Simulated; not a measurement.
# NiSbMn, PBE0: a self-consistent calculation at fixed positions

Program: an electronic-structure code (development build), plane waves with its own PAW datasets. The cell is a known structure type with other elements put in, then strained and with its atoms displaced. It was generated, and needn't be a real material.

## Input

Lengths are in Å, energies in eV and positions fractional. Keys for the starting density, mixing and convergence are left out.

```yaml
crystal:
  lattice:
    - [-0.06583, 3.10994, 3.058849]
    - [2.981383, -0.010473, 3.003491]
    - [3.017701, 3.0909, -0.04679]
  atoms:
    - { symbol: Ni, position: [0.233183, 0.254254, 0.261717], spin: 2.0 }
    - { symbol: Sb, position: [0.999264, 0.998441, 0.003542], spin: 0.0 }
    - { symbol: Mn, position: [0.491524, 0.488579, 0.512628], spin: 4.5 }
kpoints:
  mp_grid: { grid: [3, 3, 3], shift: [0, 0, 0] }
magnetization:
  spin_polarized: true
scf:
  occupations: { method: fermi_dirac, width: 0.0802 }
hamiltonian:
  pseudopotentials: { kind: paw }
  xc: pbe0
basis:
  ecutwfc: 420
```

## Result

The hybrid ran on the mesh above. Its free energy and density were then corrected to a 5×5×5 mesh, by adding the change that a PBE run showed between the two meshes.

- Free energy: -16225.1957 eV per cell, -5408.3986 eV per atom (its zero depends on the PAW datasets)
- Valence electrons: 48
- k-points at the start of the run: 14
- Spin: collinear
- Total spin moment of the cell: about 4.4 μB

Electrons near each atom are the smooth valence density's integral over a sphere (radii in Å: Ni 1.38, Sb 1.40, Mn 1.40). The spheres may overlap, only waves up to 11 Å⁻¹ are summed, and the values aren't ionic charges. The spin moments are the program's own, from other spheres that don't overlap.

| Atom | Electrons | Spin moment, μB |
|---|---|---|
| Ni 1 | 17.83 | 0.21 |
| Sb 2 | 13.15 | -0.06 |
| Mn 3 | 13.93 | 4.30 |

Long-wave Fourier components of the smooth valence density, as its integral over the cell times exp(-iG·r), in electrons:

| h k l | d, Å | Re | Im |
|---|---|---|---|
| 1 0 0 | 3.592 | 0.39 | -15.3 |
| 0 0 1 | 3.563 | -2.27 | -14.0 |
| 0 1 0 | 3.505 | -1.61 | -15.4 |
| 1 1 1 | 3.489 | -1.31 | 14.0 |
| 1 0 1 | 3.106 | 5.68 | -0.88 |
| 1 1 0 | 3.053 | 5.52 | 0.35 |
| 0 1 1 | 3.031 | 5.58 | 1.19 |
| 1 0 -1 | 2.188 | 25.7 | 3.27 |
| 2 1 1 | 2.180 | 25.8 | 2.04 |
| 1 -1 0 | 2.180 | 25.8 | 1.30 |
| 0 1 -1 | 2.175 | 25.7 | 1.96 |
| 1 1 2 | 2.159 | 25.6 | -1.22 |
| 1 2 1 | 2.116 | 25.1 | 0.71 |
| 2 0 1 | 1.878 | -3.04 | 9.53 |

This state isn't known to be the ground state.
